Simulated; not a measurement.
# Ir5Th, PBEsol: a self-consistent calculation at fixed positions

Program: an electronic-structure code (development build), plane waves with its own PAW datasets. The cell matches entry 1523665 of the Crystallography Open Database, at 0.999 times its volume per atom.

## Input

Lengths are in Å, energies in eV and positions fractional. Keys for the starting density, mixing and convergence are left out.

```yaml
crystal:
  lattice:
    - [5.312405, 0.0, 0.0]
    - [-2.656203, 4.600683, 0.0]
    - [0.0, 0.0, 4.285907]
  atoms:
    - { symbol: Ir, position: [0.3333, 0.6667, 0.0] }
    - { symbol: Ir, position: [0.6666, 0.3333, 0.0] }
    - { symbol: Ir, position: [0.5, 0.0, 0.5] }
    - { symbol: Ir, position: [0.5, 0.5, 0.5] }
    - { symbol: Ir, position: [0.0, 0.5, 0.5] }
    - { symbol: Th, position: [0.0, 0.0, 0.0] }
kpoints:
  mp_grid: { grid: [4, 4, 4], shift: [0.0, 0.0, 0.0] }
magnetization:
  spin_polarized: false
scf:
  occupations: { method: fermi_dirac }
  lower_state_search: "off"
hamiltonian:
  pseudopotentials: { kind: paw }
  xc: pbesol
basis:
  ecutwfc: 420
```

## Result

- Free energy: -72053.6491 eV per cell, -12008.9415 eV per atom (its zero depends on the PAW datasets)
- Energy extrapolated to zero smearing: -72053.5525 eV per cell
- Valence electrons: 97
- k-points at the start of the run: 21
- Spin: not polarised

Electrons near each atom are the smooth valence density's integral over a sphere (radii in Å: Ir 1.40, Th 1.40). The spheres may overlap, only waves up to 11 Å⁻¹ are summed, and the values aren't ionic charges.

| Atom | Electrons |
|---|---|
| Ir 1 | 16.24 |
| Ir 2 | 16.24 |
| Ir 3 | 16.22 |
| Ir 4 | 16.22 |
| Ir 5 | 16.22 |
| Th 6 | 8.56 |

Long-wave Fourier components of the smooth valence density, as its integral over the cell times exp(-iG·r), in electrons:

| h k l | d, Å | Re | Im |
|---|---|---|---|
| 0 1 0 | 4.601 | -19.6 | 0.00 |
| 1 0 0 | 4.601 | -19.6 | 0.00 |
| 1 -1 0 | 4.601 | -19.6 | 0.00 |
| 0 0 1 | 4.286 | -6.13 | 0.00 |
| 0 1 1 | 3.136 | 4.12 | 0.00 |
| 0 1 -1 | 3.136 | 4.12 | 0.00 |
| 1 0 1 | 3.136 | 4.12 | 0.00 |
| 1 0 -1 | 3.136 | 4.12 | 0.00 |
| 1 -1 1 | 3.136 | 4.12 | 0.00 |
| 1 -1 -1 | 3.136 | 4.12 | 0.00 |
| 1 1 0 | 2.656 | 11.3 | 0.01 |
| 1 -2 0 | 2.656 | 11.3 | 0.01 |
| 2 -1 0 | 2.656 | 11.3 | 0.01 |
| 0 2 0 | 2.300 | 16.0 | 0.00 |

This state isn't known to be the ground state.
